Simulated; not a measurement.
# SrN6B2Sn, PBE: a self-consistent calculation at fixed positions

Program: an electronic-structure code (development build), plane waves with its own PAW datasets. The cell is a known structure type with other elements put in, at an estimated volume. It was generated, and needn't be a real material.

## Input

Lengths are in Å, energies in eV and positions fractional. Keys for the starting density, mixing and convergence are left out.

```yaml
crystal:
  lattice:
    - [2.471047, 4.279978, 0.0]
    - [-2.471047, 4.279978, 0.0]
    - [-2.471047, 1.426656, 5.590568]
  atoms:
    - { symbol: Sr, position: [0.0, 0.0, 0.0] }
    - { symbol: "N", position: [0.46, 0.213, 0.738] }
    - { symbol: "N", position: [0.327, 0.722, 0.738] }
    - { symbol: "N", position: [0.951, 0.589, 0.738] }
    - { symbol: "N", position: [0.54, 0.787, 0.262] }
    - { symbol: "N", position: [0.673, 0.278, 0.262] }
    - { symbol: "N", position: [0.049, 0.411, 0.262] }
    - { symbol: B, position: [0.262, 0.476, 0.786] }
    - { symbol: B, position: [0.738, 0.524, 0.214] }
    - { symbol: Sn, position: [0.5, 0.0, 0.5] }
kpoints:
  mp_grid: { grid: [4, 5, 3], shift: [0.0, 0.0, 0.5] }
magnetization:
  spin_polarized: false
scf:
  occupations: { method: fermi_dirac }
  lower_state_search: "off"
hamiltonian:
  pseudopotentials: { kind: paw }
  xc: pbe
basis:
  ecutwfc: 420
```

## Result

- Free energy: -12177.6418 eV per cell, -1217.7642 eV per atom (its zero depends on the PAW datasets)
- Energy extrapolated to zero smearing: -12177.5457 eV per cell
- Valence electrons: 60
- k-points at the start of the run: 31
- Spin: not polarised

Electrons near each atom are the smooth valence density's integral over a sphere (radii in Å: Sr 1.40, N 1.02, B 1.15, Sn 1.40). The spheres may overlap, only waves up to 11 Å⁻¹ are summed, and the values aren't ionic charges.

| Atom | Electrons |
|---|---|
| Sr 1 | 8.12 |
| N 2 | 5.02 |
| N 3 | 5.02 |
| N 4 | 5.02 |
| N 5 | 5.02 |
| N 6 | 5.02 |
| N 7 | 5.02 |
| B 8 | 5.62 |
| B 9 | 5.62 |
| Sn 10 | 12.74 |

Long-wave Fourier components of the smooth valence density, as its integral over the cell times exp(-iG·r), in electrons:

| h k l | d, Å | Re | Im |
|---|---|---|---|
| 0 0 1 | 5.591 | -4.87 | 0.00 |
| 1 1 0 | 4.147 | -8.00 | 0.00 |
| 0 1 1 | 4.147 | -8.00 | 0.00 |
| 1 0 0 | 4.147 | -8.00 | 0.00 |
| 0 1 0 | 3.812 | 5.73 | 0.00 |
| 1 0 -1 | 3.812 | 5.73 | 0.00 |
| 1 1 1 | 3.812 | 5.73 | 0.00 |
| 1 1 -1 | 2.995 | 21.2 | 0.00 |
| 0 1 2 | 2.995 | 21.2 | 0.00 |
| 1 0 1 | 2.995 | 21.2 | 0.00 |
| 0 0 2 | 2.795 | -9.32 | 0.00 |
| 0 1 -1 | 2.640 | -0.29 | 0.00 |
| 1 0 -2 | 2.640 | -0.29 | 0.00 |
| 1 1 2 | 2.640 | -0.29 | 0.00 |

This state isn't known to be the ground state.
